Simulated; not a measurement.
# Zn2Ba2Sn2, PBE: a self-consistent calculation at fixed positions

Program: an electronic-structure code (development build), plane waves with its own PAW datasets. The cell is a known structure type with other elements put in, then strained and with its atoms displaced. It was generated, and needn't be a real material.

## Input

Lengths are in Å, energies in eV and positions fractional. Keys for the starting density, mixing and convergence are left out.

```yaml
crystal:
  lattice:
    - [4.609485, -0.006443, 0.01982]
    - [-2.310322, 3.982345, -0.015966]
    - [0.039629, -0.013981, 9.371487]
  atoms:
    - { symbol: Zn, position: [0.34352, 0.710117, 0.246784] }
    - { symbol: Zn, position: [0.686035, 0.292032, 0.749538] }
    - { symbol: Ba, position: [0.002913, 0.008486, 0.012413] }
    - { symbol: Ba, position: [0.985853, 0.063562, 0.481508] }
    - { symbol: Sn, position: [0.296535, 0.676458, 0.732669] }
    - { symbol: Sn, position: [0.749439, 0.309523, 0.189394] }
kpoints:
  mp_grid: { grid: [5, 5, 2], shift: [0.0, 0.0, 0.0] }
magnetization:
  spin_polarized: false
scf:
  occupations: { method: fermi_dirac }
  lower_state_search: "off"
hamiltonian:
  pseudopotentials: { kind: paw }
  xc: pbe
basis:
  ecutwfc: 420
```

## Result

- Free energy: -30586.3559 eV per cell, -5097.7260 eV per atom (its zero depends on the PAW datasets)
- Energy extrapolated to zero smearing: -30586.3099 eV per cell
- Valence electrons: 72
- k-points at the start of the run: 26
- Spin: not polarised

Electrons near each atom are the smooth valence density's integral over a sphere (radii in Å: Zn 1.40, Ba 1.40, Sn 1.40). The spheres may overlap, only waves up to 11 Å⁻¹ are summed, and the values aren't ionic charges.

| Atom | Electrons |
|---|---|
| Zn 1 | 11.34 |
| Zn 2 | 11.32 |
| Ba 3 | 7.49 |
| Ba 4 | 7.39 |
| Sn 5 | 12.43 |
| Sn 6 | 12.58 |

Long-wave Fourier components of the smooth valence density, as the integral over the cell of the density times exp(-iG·r), in electrons:

| h k l | d, Å | Re | Im |
|---|---|---|---|
| 0 0 1 | 9.371 | 3.72 | -0.82 |
| 0 0 2 | 4.686 | -27.0 | -10.0 |
| 1 -1 0 | 3.993 | -21.0 | 7.04 |
| 1 0 0 | 3.984 | -1.68 | 1.65 |
| 0 1 0 | 3.979 | -3.14 | -2.62 |
| 1 -1 1 | 3.686 | 1.03 | -4.60 |
| 1 0 1 | 3.674 | 2.05 | 1.83 |
| 0 1 -1 | 3.667 | -1.44 | -0.56 |
| 1 -1 -1 | 3.662 | -5.24 | -3.29 |
| 0 1 1 | 3.659 | 0.48 | -4.51 |
| 1 0 -1 | 3.659 | -1.52 | 6.03 |
| 0 0 3 | 3.124 | -5.23 | -6.54 |
| 1 -1 2 | 3.053 | 29.3 | 4.36 |
| 1 0 2 | 3.044 | 20.9 | 2.22 |

This state isn't known to be the ground state.
